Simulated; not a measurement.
# SSiGaDy, PBE: a self-consistent calculation at fixed positions

Program: an electronic-structure code (development build), plane waves with its own PAW datasets. The cell is a known structure type with other elements put in, then strained and with its atoms displaced. It was generated, and needn't be a real material.

## Input

Lengths are in Å, energies in eV and positions fractional. Keys for the starting density, mixing and convergence are left out.

```yaml
crystal:
  lattice:
    - [4.419181, -0.005731, -0.023233]
    - [-2.214554, 3.792316, 0.007014]
    - [-0.027048, -0.006188, 5.154751]
  atoms:
    - { symbol: S, position: [0.664962, 0.350567, 0.982819] }
    - { symbol: Si, position: [0.368306, 0.731296, 0.415789] }
    - { symbol: Ga, position: [0.621996, 0.311433, 0.543452] }
    - { symbol: Dy, position: [0.034667, 0.016763, 0.950517] }
kpoints:
  mp_grid: { grid: [5, 5, 4], shift: [0.5, 0.0, 0.0] }
magnetization:
  spin_polarized: false
scf:
  occupations: { method: fermi_dirac }
  lower_state_search: "off"
hamiltonian:
  pseudopotentials: { kind: paw }
  xc: pbe
basis:
  ecutwfc: 420
```

## Result

- Free energy: -15924.3235 eV per cell, -3981.0809 eV per atom (its zero depends on the PAW datasets)
- Energy extrapolated to zero smearing: -15923.9602 eV per cell
- Valence electrons: 43
- k-points at the start of the run: 51
- Spin: not polarised

Electrons near each atom are the smooth valence density's integral over a sphere (radii in Å: S 1.32, Si 1.40, Ga 1.40, Dy 1.40). The spheres may overlap, only waves up to 11 Å⁻¹ are summed, and the values aren't ionic charges.

| Atom | Electrons |
|---|---|
| S 1 | 5.65 |
| Si 2 | 3.12 |
| Ga 3 | 12.21 |
| Dy 4 | 18.05 |

Long-wave Fourier components of the smooth valence density, as its integral over the cell times exp(-iG·r), in electrons:

| h k l | d, Å | Re | Im |
|---|---|---|---|
| 0 0 1 | 5.154 | 7.30 | 7.28 |
| 1 -1 0 | 3.822 | 8.13 | -13.1 |
| 1 0 0 | 3.813 | 3.83 | 5.67 |
| 0 1 0 | 3.789 | 8.32 | -12.0 |
| 1 -1 -1 | 3.082 | 11.6 | 0.22 |
| 1 0 -1 | 3.081 | 19.2 | -7.99 |
| 1 -1 1 | 3.058 | 18.5 | 6.80 |
| 0 1 -1 | 3.057 | 10.4 | 0.82 |
| 1 0 1 | 3.050 | 16.0 | -3.42 |
| 0 1 1 | 3.050 | 17.5 | 6.59 |
| 0 0 2 | 2.577 | 18.7 | 3.30 |
| 2 -1 0 | 2.209 | 17.3 | 0.10 |
| 1 -2 0 | 2.196 | 18.3 | 0.30 |
| 1 1 0 | 2.191 | 17.1 | -0.22 |

This state isn't known to be the ground state.
